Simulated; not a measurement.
# Si2HoAu2, r2SCAN: a self-consistent calculation at fixed positions

Program: an electronic-structure code (development build), plane waves with its own PAW datasets. The cell is a known structure type with other elements put in, then strained and with its atoms displaced. It was generated, and needn't be a real material.

## Input

Lengths are in Å, energies in eV and positions fractional. Keys for the starting density, mixing and convergence are left out.

```yaml
crystal:
  lattice:
    - [0.145137, 4.214915, -0.037132]
    - [4.250668, 0.145137, -0.031154]
    - [2.234049, 2.223109, -5.209359]
  atoms:
    - { symbol: Si, position: [0.384524, 0.379172, 0.24148] }
    - { symbol: Si, position: [0.623339, 0.609909, 0.757838] }
    - { symbol: Ho, position: [0.009548, 0.993135, 0.001703] }
    - { symbol: Au, position: [0.761025, 0.249949, 0.507382] }
    - { symbol: Au, position: [0.259016, 0.753858, 0.500217] }
kpoints:
  mp_grid: { grid: [5, 5, 4], shift: [0.0, 0.5, 0.5] }
magnetization:
  spin_polarized: false
scf:
  occupations: { method: fermi_dirac }
  lower_state_search: standard
hamiltonian:
  pseudopotentials: { kind: paw }
  xc: r2scan
basis:
  ecutwfc: 500
```

## Result

- Free energy: -38935.8224 eV per cell, -7787.1645 eV per atom (its zero depends on the PAW datasets)
- Energy extrapolated to zero smearing: -38935.6228 eV per cell
- Valence electrons: 67
- k-points at the start of the run: 50
- Spin: not polarised

Electrons near each atom are the smooth valence density's integral over a sphere (radii in Å: Si 1.40, Ho 1.40, Au 1.40). The spheres may overlap, only waves up to 11 Å⁻¹ are summed, and the values aren't ionic charges.

| Atom | Electrons |
|---|---|
| Si 1 | 3.59 |
| Si 2 | 3.63 |
| Ho 3 | 18.85 |
| Au 4 | 18.14 |
| Au 5 | 18.14 |

Long-wave Fourier components of the smooth valence density, as its integral over the cell times exp(-iG·r), in electrons:

| h k l | d, Å | Re | Im |
|---|---|---|---|
| 0 0 1 | 5.174 | -14.0 | 0.58 |
| 0 1 1 | 3.944 | 13.4 | 0.41 |
| 1 0 1 | 3.920 | 12.2 | -0.98 |
| 0 1 0 | 3.907 | 13.2 | 0.58 |
| 1 0 0 | 3.875 | 13.1 | -0.89 |
| 1 1 1 | 3.095 | -7.83 | 2.05 |
| 1 -1 0 | 2.890 | -7.76 | -0.31 |
| 0 1 2 | 2.694 | 12.8 | 0.35 |
| 1 0 2 | 2.689 | 14.5 | -1.16 |
| 1 1 2 | 2.682 | 33.4 | -3.06 |
| 0 1 -1 | 2.659 | 12.5 | 0.68 |
| 1 0 -1 | 2.646 | 13.5 | -0.65 |
| 1 1 0 | 2.631 | 33.0 | -1.76 |
| 0 0 2 | 2.587 | 30.9 | -1.23 |

This state isn't known to be the ground state.
